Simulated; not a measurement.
# Ru2Ge2Nd, PBE +U with spin-orbit coupling: a self-consistent calculation at fixed positions

Program: an electronic-structure code (development build), plane waves with its own PAW datasets. The cell is strained, with displaced atoms. It was generated, and needn't be a real material.

## Input

Lengths are in Å, energies in eV and positions fractional. Keys for the starting density, mixing and convergence are left out.

```yaml
crystal:
  lattice:
    - [-0.069994, 4.222926, 0.004539]
    - [4.177944, -0.069994, -0.014698]
    - [2.071066, 2.071188, -4.812731]
  atoms:
    - { symbol: Ru, position: [0.778544, 0.267759, 0.479058] }
    - { symbol: Ru, position: [0.229801, 0.777748, 0.481834] }
    - { symbol: Ge, position: [0.396079, 0.368838, 0.256358] }
    - { symbol: Ge, position: [0.616476, 0.638869, 0.775073] }
    - { symbol: Nd, position: [0.003516, 0.032456, 0.006721] }
kpoints:
  mp_grid: { grid: [5, 5, 4], shift: [0.0, 0.0, 0.5] }
magnetization:
  noncollinear: true
  spin_orbit: true
scf:
  occupations: { method: fermi_dirac }
hamiltonian:
  pseudopotentials: { kind: paw_fr }
  xc: pbe
  hubbard:
    projectors: all-electron-ortho-atomic
    sites: [{ species: Ru, l: d, u_eff: 2.08 }]
basis:
  ecutwfc: 420
```

## Result

- Free energy: -27685.9699 eV per cell, -5537.1940 eV per atom (its zero depends on the PAW datasets)
- Energy extrapolated to zero smearing: -27685.7480 eV per cell
- Valence electrons: 74
- k-points at the start of the run: 50
- Spin: spinor wavefunctions, with every site's spin moment under 0.01 μB

Electrons near each atom are the smooth valence density's integral over a sphere (radii in Å: Ru 1.40, Ge 1.40, Nd 1.40). The spheres may overlap, only waves up to 11 Å⁻¹ are summed, and the values aren't ionic charges.

| Atom | Electrons |
|---|---|
| Ru 1 | 15.47 |
| Ru 2 | 15.48 |
| Ge 3 | 13.87 |
| Ge 4 | 13.44 |
| Nd 5 | 11.59 |

Eigenvalues of the Hubbard occupation matrices (spin and orbital together):

- Ru 1 4d: 0.64 0.64 0.74 0.74 0.76 0.76 0.80 0.80 0.82 0.82
- Ru 2 4d: 0.64 0.64 0.74 0.74 0.76 0.76 0.80 0.80 0.82 0.82

Long-wave Fourier components of the smooth valence density, as the integral over the cell of the density times exp(-iG·r), in electrons:

| h k l | d, Å | Re | Im |
|---|---|---|---|
| 0 0 1 | 4.808 | -14.5 | -3.79 |
| 1 0 0 | 3.868 | -4.72 | 0.38 |
| 1 0 1 | 3.862 | -9.66 | 1.17 |
| 0 1 1 | 3.840 | -9.81 | 0.04 |
| 0 1 0 | 3.821 | -5.39 | -1.48 |
| 1 -1 0 | 3.019 | 6.56 | -1.36 |
| 1 1 1 | 2.921 | 6.04 | -3.90 |
| 1 -1 -1 | 2.564 | 24.9 | 1.38 |
| 1 0 -1 | 2.555 | 12.9 | 1.11 |
| 0 1 2 | 2.551 | 15.4 | -3.56 |
| 1 0 2 | 2.550 | 19.0 | -2.89 |
| 1 -1 1 | 2.550 | 19.0 | 4.75 |
| 0 1 -1 | 2.534 | 17.0 | 0.20 |
| 1 1 2 | 2.500 | 22.0 | -0.68 |

A later search on this cell and these settings reached a state 228 meV per atom lower, so the state above isn't the ground state. An open f shell has many self-consistent states, and a run often ends in a higher one.
